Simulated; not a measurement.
# ReTi, r2SCAN: a self-consistent calculation at fixed positions

Program: an electronic-structure code (development build), plane waves with its own PAW datasets. The cell matches entry 1523516 of the Crystallography Open Database, at 1.044 times its volume per atom.

## Input

Lengths are in Å, energies in eV and positions fractional. Keys for the starting density, mixing and convergence are left out.

```yaml
crystal:
  lattice:
    - [3.163106, 0.0, 0.0]
    - [0.0, 3.163106, 0.0]
    - [0.0, 0.0, 3.163106]
  atoms:
    - { symbol: Re, position: [0.0, 0.0, 0.0] }
    - { symbol: Ti, position: [0.5, 0.5, 0.5] }
kpoints:
  mp_grid: { grid: [6, 6, 6], shift: [0.5, 0.5, 0.5] }
magnetization:
  spin_polarized: false
scf:
  occupations: { method: fermi_dirac, width: 0.0833 }
  lower_state_search: "off"
hamiltonian:
  pseudopotentials: { kind: paw }
  xc: r2scan
basis:
  ecutwfc: 500
```

## Result

- Free energy: -13385.9953 eV per cell, -6692.9977 eV per atom (its zero depends on the PAW datasets)
- Energy extrapolated to zero smearing: -13385.9849 eV per cell
- Valence electrons: 27
- k-points at the start of the run: 10
- Spin: not polarised

Electrons near each atom are the smooth valence density's integral over a sphere (radii in Å: Re 1.40, Ti 1.40). The spheres may overlap, only waves up to 11 Å⁻¹ are summed, and the values aren't ionic charges.

| Atom | Electrons |
|---|---|
| Re 1 | 13.67 |
| Ti 2 | 11.17 |

Long-wave Fourier components of the smooth valence density, as its integral over the cell times exp(-iG·r), in electrons:

| h k l | d, Å | Re | Im |
|---|---|---|---|
| 0 0 1 | 3.163 | 1.11 | 0.00 |
| 0 1 0 | 3.163 | 1.11 | 0.00 |
| 1 0 0 | 3.163 | 1.11 | 0.00 |
| 0 1 1 | 2.237 | 11.0 | 0.00 |
| 0 1 -1 | 2.237 | 11.0 | 0.00 |
| 1 0 1 | 2.237 | 11.0 | 0.00 |
| 1 0 -1 | 2.237 | 11.0 | 0.00 |
| 1 1 0 | 2.237 | 11.0 | 0.00 |
| 1 -1 0 | 2.237 | 11.0 | 0.00 |
| 1 1 1 | 1.826 | -0.46 | 0.00 |
| 1 1 -1 | 1.826 | -0.46 | 0.00 |
| 1 -1 1 | 1.826 | -0.46 | 0.00 |
| 1 -1 -1 | 1.826 | -0.46 | 0.00 |
| 0 0 2 | 1.582 | 5.91 | 0.00 |

This state isn't known to be the ground state.
